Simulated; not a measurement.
# SrS2Cu2, a composed functional: a self-consistent calculation at fixed positions

Program: an electronic-structure code (development build), plane waves with its own PAW datasets. The cell is a known structure type with other elements put in, then strained and with its atoms displaced. It was generated, and needn't be a real material.

## Input

Lengths are in Å, energies in eV and positions fractional. Keys for the starting density, mixing and convergence are left out.

```yaml
crystal:
  lattice:
    - [-0.064127, 3.87956, 0.102382]
    - [3.818806, -0.064127, -0.001186]
    - [1.879275, 1.740642, -6.250303]
  atoms:
    - { symbol: Sr, position: [0.996084, 0.991762, 0.001175], spin: 0.0 }
    - { symbol: S, position: [0.361797, 0.351122, 0.279397], spin: 0.0 }
    - { symbol: S, position: [0.649262, 0.633678, 0.723719], spin: 0.0 }
    - { symbol: Cu, position: [0.747205, 0.25155, 0.501895], spin: 1.0 }
    - { symbol: Cu, position: [0.251374, 0.746007, 0.501205], spin: 1.0 }
kpoints:
  mp_grid: { grid: [3, 3, 2], shift: [0, 0, 0] }
magnetization:
  spin_polarized: true
scf:
  occupations: { method: fermi_dirac }
hamiltonian:
  pseudopotentials: { kind: paw }
  xc: { preset: r2scan0, exx: 0.085 }
basis:
  ecutwfc: 500
```

## Result

The hybrid ran on the mesh above. Its free energy and density were then corrected to a 5×5×3 mesh, by adding the change that an r2SCAN run showed between the two meshes.

- Free energy: -18632.8388 eV per cell, -3726.5678 eV per atom (its zero depends on the PAW datasets)
- Valence electrons: 60
- k-points at the start of the run: 10
- Spin: collinear, with every site's spin moment under 0.01 μB

Electrons near each atom are the smooth valence density's integral over a sphere (radii in Å: Sr 1.40, S 1.32, Cu 1.40). The spheres may overlap, only waves up to 11 Å⁻¹ are summed, and the values aren't ionic charges.

| Atom | Electrons |
|---|---|
| Sr 1 | 7.98 |
| S 2 | 5.49 |
| S 3 | 5.49 |
| Cu 4 | 18.74 |
| Cu 5 | 18.73 |

Long-wave Fourier components of the smooth valence density, as its integral over the cell times exp(-iG·r), in electrons:

| h k l | d, Å | Re | Im |
|---|---|---|---|
| 0 0 1 | 6.294 | -29.3 | 0.30 |
| 1 0 0 | 3.759 | 0.81 | 0.30 |
| 0 1 0 | 3.654 | 0.57 | 0.07 |
| 0 1 1 | 3.652 | 1.58 | 0.07 |
| 1 0 1 | 3.649 | 1.21 | 0.31 |
| 0 0 2 | 3.147 | 29.2 | -0.54 |
| 1 0 -1 | 2.925 | 9.35 | 0.04 |
| 0 1 -1 | 2.825 | 8.76 | 0.49 |
| 0 1 2 | 2.823 | 7.64 | 0.28 |
| 1 0 2 | 2.774 | 7.72 | -0.16 |
| 1 -1 0 | 2.765 | -19.4 | -0.41 |
| 1 1 1 | 2.675 | -19.5 | 0.22 |
| 1 -1 -1 | 2.567 | 30.2 | 0.15 |
| 1 -1 1 | 2.498 | 29.8 | -0.42 |

This state isn't known to be the ground state.
